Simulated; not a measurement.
# In2ZnTe3, PBE: a self-consistent calculation at fixed positions

Program: an electronic-structure code (development build), plane waves with its own PAW datasets. The cell is a crystal's, with a point defect. It was generated, and needn't be a real material.

## Input

Lengths are in Å, energies in eV and positions fractional. Keys for the starting density, mixing and convergence are left out.

```yaml
crystal:
  lattice:
    - [-0.001606, 6.132692, 0.002841]
    - [6.129878, -0.001606, -0.011852]
    - [3.075984, 3.062703, -6.124518]
  atoms:
    - { symbol: In, position: [0.475835, 0.497709, 0.011199] }
    - { symbol: In, position: [0.750975, 0.235386, 0.495533] }
    - { symbol: Zn, position: [0.987276, 0.99476, 0.008223] }
    - { symbol: Te, position: [0.381373, 0.378336, 0.729143] }
    - { symbol: Te, position: [0.631421, 0.132952, 0.241411] }
    - { symbol: Te, position: [0.877206, 0.861084, 0.748805] }
kpoints:
  mp_grid: { grid: [4, 4, 3], shift: [0.0, 0.5, 0.5] }
magnetization:
  spin_polarized: false
scf:
  occupations: { method: fermi_dirac }
  lower_state_search: "off"
hamiltonian:
  pseudopotentials: { kind: paw }
  xc: pbe
basis:
  ecutwfc: 420
```

## Result

- Free energy: -35454.0734 eV per cell, -5909.0122 eV per atom (its zero depends on the PAW datasets)
- Energy extrapolated to zero smearing: -35454.0543 eV per cell
- Valence electrons: 86
- k-points at the start of the run: 24
- Spin: not polarised

Electrons near each atom are the smooth valence density's integral over a sphere (radii in Å: In 1.40, Zn 1.40, Te 1.40). The spheres may overlap, only waves up to 11 Å⁻¹ are summed, and the values aren't ionic charges.

| Atom | Electrons |
|---|---|
| In 1 | 11.52 |
| In 2 | 11.56 |
| Zn 3 | 11.04 |
| Te 4 | 14.18 |
| Te 5 | 14.27 |
| Te 6 | 14.20 |

Long-wave Fourier components of the smooth valence density, as its integral over the cell times exp(-iG·r), in electrons:

| h k l | d, Å | Re | Im |
|---|---|---|---|
| 0 0 1 | 6.120 | 9.57 | 12.0 |
| 0 1 1 | 5.489 | -10.7 | 1.67 |
| 1 0 0 | 5.485 | -9.30 | 19.8 |
| 1 0 1 | 5.481 | 10.2 | -0.69 |
| 0 1 0 | 5.473 | 8.65 | -19.3 |
| 1 -1 0 | 4.337 | 21.7 | 1.26 |
| 1 1 1 | 4.334 | -2.26 | -1.83 |
| 1 -1 -1 | 3.544 | 22.6 | -30.3 |
| 1 1 2 | 3.541 | 29.4 | -30.4 |
| 1 1 0 | 3.534 | 26.8 | 35.2 |
| 1 -1 1 | 3.533 | 25.4 | 32.0 |
| 0 1 2 | 3.402 | -7.04 | 0.13 |
| 1 0 -1 | 3.398 | -6.30 | -14.5 |
| 1 0 2 | 3.396 | 6.21 | 2.51 |

This state isn't known to be the ground state.
